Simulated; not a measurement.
# Tb2Mg2, PBE with spin-orbit coupling: a self-consistent calculation at fixed positions

Program: an electronic-structure code (development build), plane waves with its own PAW datasets. The cell matches entry 1522842 of the Crystallography Open Database, at 0.988 times its volume per atom.

## Input

Lengths are in Å, energies in eV and positions fractional. Keys for the starting density, mixing and convergence are left out.

```yaml
crystal:
  lattice:
    - [3.76295905, 3.76295905, 0.0]
    - [3.76295905, -3.76295905, 0.0]
    - [0.0, 0.0, 3.76295905]
  atoms:
    - { symbol: Tb, position: [0.0, 0.5, 0.5], spin: 6, spin_axis: [0.70711, 0.70711, 0.0] }
    - { symbol: Tb, position: [0.5, 0.0, 0.5], spin: 6, spin_axis: [0.70711, 0.70711, 0.0] }
    - { symbol: Mg, position: [0.0, 0.0, 0.0] }
    - { symbol: Mg, position: [0.5, 0.5, 0.0] }
kpoints:
  mp_grid: { grid: [4, 4, 5], shift: [0.0, 0.0, 0.5] }
magnetization:
  noncollinear: true
  spin_orbit: true
scf:
  occupations: { method: gaussian, width: 0.1936 }
hamiltonian:
  pseudopotentials: { kind: paw_fr }
  xc: pbe
basis:
  ecutwfc: 420
```

## Result

- Free energy: -23757.6576 eV per cell, -5939.4144 eV per atom (its zero depends on the PAW datasets)
- Energy extrapolated to zero smearing: -23757.5080 eV per cell
- Valence electrons: 58
- k-points at the start of the run: 27
- Spin: spinor wavefunctions
- Total spin moment of the cell: about (8.8, 8.8, 0.0) μB

Electrons near each atom are the smooth valence density's integral over a sphere (radii in Å: Tb 1.40, Mg 1.40). The spheres may overlap, only waves up to 11 Å⁻¹ are summed, and the values aren't ionic charges. The spin moments are the program's own, under a smooth weight round each atom that overlaps its neighbours', so an atom can show some of a neighbour's spin and they needn't add up to the total.

| Atom | Electrons | Spin moment (x, y, z), μB |
|---|---|---|
| Tb 1 | 16.74 | 3.98, 3.98, 0.00 |
| Tb 2 | 16.74 | 3.98, 3.98, 0.00 |
| Mg 3 | 9.00 | 0.02, 0.02, 0.00 |
| Mg 4 | 9.00 | 0.02, 0.02, 0.00 |

Long-wave Fourier components of the smooth valence density, as its integral over the cell times exp(-iG·r), in electrons:

| h k l | d, Å | Re | Im |
|---|---|---|---|
| 0 0 1 | 3.763 | -11.1 | 0.00 |
| 1 1 0 | 3.763 | -11.1 | 0.00 |
| 1 -1 0 | 3.763 | -11.1 | 0.00 |
| 0 2 0 | 2.661 | 34.2 | 0.00 |
| 1 1 1 | 2.661 | 34.2 | 0.00 |
| 1 1 -1 | 2.661 | 34.2 | 0.00 |
| 1 -1 1 | 2.661 | 34.2 | 0.00 |
| 1 -1 -1 | 2.661 | 34.2 | 0.00 |
| 2 0 0 | 2.661 | 34.2 | 0.00 |
| 0 2 1 | 2.172 | -5.12 | 0.00 |
| 0 2 -1 | 2.172 | -5.12 | 0.00 |
| 2 0 1 | 2.172 | -5.12 | 0.00 |
| 2 0 -1 | 2.172 | -5.12 | 0.00 |
| 0 0 2 | 1.881 | 25.2 | 0.00 |

This state isn't known to be the ground state. An open f shell has many self-consistent states, and a run often ends in a higher one.
